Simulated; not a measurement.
# Cd2Cl3, Hartree-Fock: a self-consistent calculation at fixed positions

Program: an electronic-structure code (development build), plane waves with its own PAW datasets. The cell is a crystal's, with a point defect. It was generated, and needn't be a real material.

## Input

Lengths are in Å, energies in eV and positions fractional. Keys for the starting density, mixing and convergence are left out.

```yaml
crystal:
  lattice:
    - [5.76111, 3.100567, -0.03801]
    - [-1.98405, 3.210865, -0.057213]
    - [-1.937695, 0.997183, 5.650312]
  atoms:
    - { symbol: Cd, position: [0.991932, 0.993342, 0.003572] }
    - { symbol: Cd, position: [0.518837, 0.517465, 0.022165] }
    - { symbol: Cl, position: [0.638587, 0.123431, 0.73227] }
    - { symbol: Cl, position: [0.368197, 0.870422, 0.246505] }
    - { symbol: Cl, position: [0.860287, 0.429082, 0.210708] }
kpoints:
  mp_grid: { grid: [2, 3, 2], shift: [0, 0, 0] }
magnetization:
  spin_polarized: false
scf:
  occupations: { method: fermi_dirac }
hamiltonian:
  pseudopotentials: { kind: paw }
  xc: hf
basis:
  ecutwfc: 420
```

## Result

The hybrid ran on the mesh above. Its free energy and density were then corrected to a 3×5×3 mesh, by adding the change that a PBE run showed between the two meshes.

- Free energy: -19592.0610 eV per cell, -3918.4122 eV per atom (its zero depends on the PAW datasets)
- Valence electrons: 61
- k-points at the start of the run: 8
- Spin: not polarised

Electrons near each atom are the smooth valence density's integral over a sphere (radii in Å: Cd 1.40, Cl 1.28). The spheres may overlap, only waves up to 11 Å⁻¹ are summed, and the values aren't ionic charges.

| Atom | Electrons |
|---|---|
| Cd 1 | 18.66 |
| Cd 2 | 18.63 |
| Cl 3 | 6.31 |
| Cl 4 | 6.32 |
| Cl 5 | 6.46 |

Long-wave Fourier components of the smooth valence density, as its integral over the cell times exp(-iG·r), in electrons:

| h k l | d, Å | Re | Im |
|---|---|---|---|
| 1 0 0 | 6.398 | -4.00 | 7.79 |
| 0 0 1 | 5.670 | 35.5 | -8.31 |
| 1 0 -1 | 4.742 | 5.18 | 4.36 |
| 1 0 1 | 3.875 | -1.99 | 2.12 |
| 0 1 0 | 3.608 | 2.32 | 0.49 |
| 0 1 1 | 3.542 | 3.63 | 7.78 |
| 1 -1 -1 | 3.275 | 29.7 | -1.71 |
| 2 0 0 | 3.199 | 25.7 | 1.88 |
| 1 1 0 | 3.145 | 26.8 | -5.54 |
| 1 -1 0 | 3.140 | 16.7 | -1.30 |
| 2 0 -1 | 3.062 | 16.2 | 1.36 |
| 1 1 1 | 2.948 | 15.3 | -4.35 |
| 0 0 2 | 2.835 | 16.3 | -6.64 |
| 1 0 -2 | 2.809 | 0.96 | -2.58 |

This state isn't known to be the ground state.
